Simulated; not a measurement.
# HfSi, a composed functional: a self-consistent calculation at fixed positions

Program: an electronic-structure code (development build), plane waves with its own PAW datasets. The cell is a known structure type with other elements put in, at an estimated volume, with no exact symmetry. It was generated, and needn't be a real material.

## Input

Lengths are in Å, energies in eV and positions fractional. Keys for the starting density, mixing and convergence are left out.

```yaml
crystal:
  lattice:
    - [-0.00200985, 2.54953713, 2.5511247]
    - [2.54969648, -0.0012081, 2.55032295]
    - [2.55015363, 2.54919253, -0.00166525]
  atoms:
    - { symbol: Hf, position: [0.994499, 0.991578, 0.970203] }
    - { symbol: Si, position: [0.518023, 0.502456, 0.546761] }
kpoints:
  mp_grid: { grid: [4, 4, 4], shift: [0, 0, 0] }
magnetization:
  spin_polarized: false
scf:
  occupations: { method: fermi_dirac }
hamiltonian:
  pseudopotentials: { kind: paw }
  xc:
    exchange: hjs_pbesol
    correlation: pbesol
    exx: { coeff: 0.271, omega: 0.247 }
basis:
  ecutwfc: 420
```

## Result

The hybrid ran on the mesh above. Its free energy and density were then corrected to a 6×6×6 mesh, by adding the change that a PBEsol run showed between the two meshes.

- Free energy: -16259.6478 eV per cell, -8129.8239 eV per atom (its zero depends on the PAW datasets)
- Valence electrons: 30
- k-points at the start of the run: 36
- Spin: not polarised

Electrons near each atom are the smooth valence density's integral over a sphere (radii in Å: Hf 1.40, Si 1.40). The spheres may overlap, only waves up to 11 Å⁻¹ are summed, and the values aren't ionic charges.

| Atom | Electrons |
|---|---|
| Hf 1 | 24.39 |
| Si 2 | 4.11 |

Long-wave Fourier components of the smooth valence density, as its integral over the cell times exp(-iG·r), in electrons:

| h k l | d, Å | Re | Im |
|---|---|---|---|
| 1 0 0 | 2.947 | 16.1 | 0.73 |
| 0 0 1 | 2.946 | 15.8 | 3.55 |
| 0 1 0 | 2.945 | 16.1 | 0.93 |
| 1 1 1 | 2.944 | 15.5 | 5.18 |
| 1 1 0 | 2.552 | 16.0 | 1.25 |
| 0 1 1 | 2.551 | 15.5 | 3.44 |
| 1 0 1 | 2.550 | 15.5 | 3.09 |
| 1 0 -1 | 1.805 | 10.4 | -1.62 |
| 1 -1 0 | 1.804 | 10.4 | -0.18 |
| 0 1 -1 | 1.804 | 10.4 | -1.44 |
| 2 1 1 | 1.803 | 10.0 | 3.26 |
| 1 2 1 | 1.803 | 9.96 | 3.43 |
| 1 1 2 | 1.803 | 9.42 | 4.75 |
| 1 1 -1 | 1.539 | 8.43 | -0.82 |

This state isn't known to be the ground state.
